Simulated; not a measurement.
# K2As4Ga2Ti2Co4, r2SCAN: a self-consistent calculation at fixed positions

Program: an electronic-structure code (development build), plane waves with its own PAW datasets. The cell is a stack of two films. It was generated, and needn't be a real material.

## Input

Lengths are in Å, energies in eV and positions fractional. Keys for the starting density, mixing and convergence are left out.

```yaml
crystal:
  lattice:
    - [3.907371, -0.022073, 0.016019]
    - [1.972801, -3.450658, 0.023264]
    - [0.071121, -0.078208, 18.035274]
  atoms:
    - { symbol: K, position: [0.223802, 0.69801, 0.13939] }
    - { symbol: K, position: [0.202291, 0.727222, 0.409412] }
    - { symbol: As, position: [0.562298, 0.045288, 0.20935] }
    - { symbol: As, position: [0.539001, 0.071048, 0.481026] }
    - { symbol: As, position: [0.886898, 0.394041, 0.06431] }
    - { symbol: As, position: [0.873256, 0.405754, 0.345374] }
    - { symbol: Ga, position: [0.502293, 0.391696, 0.749645] }
    - { symbol: Ga, position: [0.797811, 0.748128, 0.945876] }
    - { symbol: Ti, position: [0.81921, 0.744097, 0.652207] }
    - { symbol: Ti, position: [0.145374, 0.072603, 0.846377] }
    - { symbol: Co, position: [0.482941, 0.398539, 0.600243] }
    - { symbol: Co, position: [0.841976, 0.73578, 0.798789] }
    - { symbol: Co, position: [0.165452, 0.071968, 0.701023] }
    - { symbol: Co, position: [0.495709, 0.402073, 0.889741] }
kpoints:
  mp_grid: { grid: [5, 5, 1], shift: [0.0, 0.5, 0.0] }
magnetization:
  spin_polarized: false
scf:
  occupations: { method: methfessel_paxton, width: 0.1976 }
  lower_state_search: "off"
hamiltonian:
  pseudopotentials: { kind: paw }
  xc: r2scan
basis:
  ecutwfc: 500
```

## Result

- Free energy: -55649.1144 eV per cell, -3974.9367 eV per atom (its zero depends on the PAW datasets)
- Energy extrapolated to zero smearing: -55649.1125 eV per cell
- Valence electrons: 196
- k-points at the start of the run: 13
- Spin: not polarised

Electrons near each atom are the smooth valence density's integral over a sphere (radii in Å: K 1.40, As 1.40, Ga 1.40, Ti 1.40, Co 1.39). The spheres may overlap, only waves up to 11 Å⁻¹ are summed, and the values aren't ionic charges.

| Atom | Electrons |
|---|---|
| K 1 | 8.39 |
| K 2 | 8.48 |
| As 3 | 13.78 |
| As 4 | 13.98 |
| As 5 | 13.98 |
| As 6 | 13.81 |
| Ga 7 | 12.68 |
| Ga 8 | 12.18 |
| Ti 9 | 11.16 |
| Ti 10 | 11.33 |
| Co 11 | 16.62 |
| Co 12 | 17.12 |
| Co 13 | 17.01 |
| Co 14 | 17.03 |

Long-wave Fourier components of the smooth valence density, as its integral over the cell times exp(-iG·r), in electrons:

| h k l | d, Å | Re | Im |
|---|---|---|---|
| 0 0 1 | 18.034 | 3.84 | 43.6 |
| 0 0 2 | 9.017 | -21.1 | 6.88 |
| 0 0 3 | 6.011 | -6.21 | -8.63 |
| 0 0 4 | 4.509 | -19.8 | 10.1 |
| 0 0 5 | 3.607 | -1.83 | -5.10 |
| 0 1 0 | 3.439 | -11.5 | -9.91 |
| 1 1 0 | 3.414 | -8.46 | 11.5 |
| 0 1 1 | 3.384 | -12.2 | 5.22 |
| 1 0 0 | 3.381 | -13.3 | 18.8 |
| 0 1 -1 | 3.373 | -7.66 | 12.3 |
| 1 1 1 | 3.361 | -12.0 | -0.76 |
| 1 1 -1 | 3.347 | 6.04 | -15.3 |
| 1 0 1 | 3.325 | 18.2 | 5.19 |
| 1 0 -1 | 3.322 | 10.6 | 15.3 |

This state isn't known to be the ground state.
